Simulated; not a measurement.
# Ga4Ho2, r2SCAN: a self-consistent calculation at fixed positions

Program: an electronic-structure code (development build), plane waves with its own PAW datasets. The cell is a known structure type with other elements put in, at an estimated volume. It was generated, and needn't be a real material.

## Input

Lengths are in Å, energies in eV and positions fractional. Keys for the starting density, mixing and convergence are left out.

```yaml
crystal:
  lattice:
    - [2.10189416, 3.64058994, 0.0]
    - [-2.10189416, 3.64058994, 4.30320493]
    - [4.20378833, 0.0, 4.30320493]
  atoms:
    - { symbol: Ga, position: [0.25, 0.4167, 0.0833] }
    - { symbol: Ga, position: [0.75, 0.9167, 0.5833] }
    - { symbol: Ga, position: [0.24995, 0.08335, 0.41665] }
    - { symbol: Ga, position: [0.74995, 0.58335, 0.91665] }
    - { symbol: Ho, position: [0.0, 0.0, 0.0], spin: 4.0 }
    - { symbol: Ho, position: [0.5, 0.5, 0.5], spin: 4.0 }
kpoints:
  mp_grid: { grid: [5, 3, 3], shift: [0.5, 0.0, 0.0] }
magnetization:
  spin_polarized: true
scf:
  occupations: { method: fermi_dirac }
hamiltonian:
  pseudopotentials: { kind: paw }
  xc: r2scan
basis:
  ecutwfc: 500
```

## Result

- Free energy: -37829.4163 eV per cell, -6304.9027 eV per atom (its zero depends on the PAW datasets)
- Energy extrapolated to zero smearing: -37829.3210 eV per cell
- Valence electrons: 94
- k-points at the start of the run: 23
- Spin: collinear
- Total spin moment of the cell: about 7.6 μB

Electrons near each atom are the smooth valence density's integral over a sphere (radii in Å: Ga 1.40, Ho 1.40). The spheres may overlap, only waves up to 11 Å⁻¹ are summed, and the values aren't ionic charges. The spin moments are the program's own, from other spheres that don't overlap.

| Atom | Electrons | Spin moment, μB |
|---|---|---|
| Ga 1 | 12.33 | -0.01 |
| Ga 2 | 12.33 | -0.01 |
| Ga 3 | 12.33 | -0.01 |
| Ga 4 | 12.33 | -0.01 |
| Ho 5 | 18.71 | 3.75 |
| Ho 6 | 18.71 | 3.75 |

Long-wave Fourier components of the smooth valence density, as its integral over the cell times exp(-iG·r), in electrons:

| h k l | d, Å | Re | Im |
|---|---|---|---|
| 0 1 1 | 4.303 | -10.1 | 0.00 |
| 1 1 0 | 3.641 | 10.0 | 0.00 |
| 0 1 -1 | 3.641 | 10.0 | 0.01 |
| 1 0 1 | 3.641 | 10.0 | -0.01 |
| 1 0 -1 | 2.779 | 42.9 | 0.00 |
| 1 2 1 | 2.779 | 42.9 | 0.00 |
| 0 0 2 | 2.779 | 42.9 | 0.01 |
| 0 2 0 | 2.779 | 42.9 | -0.01 |
| 1 -1 0 | 2.779 | 42.9 | 0.01 |
| 1 1 2 | 2.779 | 42.9 | 0.01 |
| 0 2 2 | 2.152 | 49.5 | 0.00 |
| 1 2 -1 | 2.102 | 48.4 | -0.01 |
| 2 1 1 | 2.102 | 48.4 | 0.01 |
| 1 -1 2 | 2.102 | 48.4 | 0.02 |

This state isn't known to be the ground state. An open f shell has many self-consistent states, and a run often ends in a higher one.
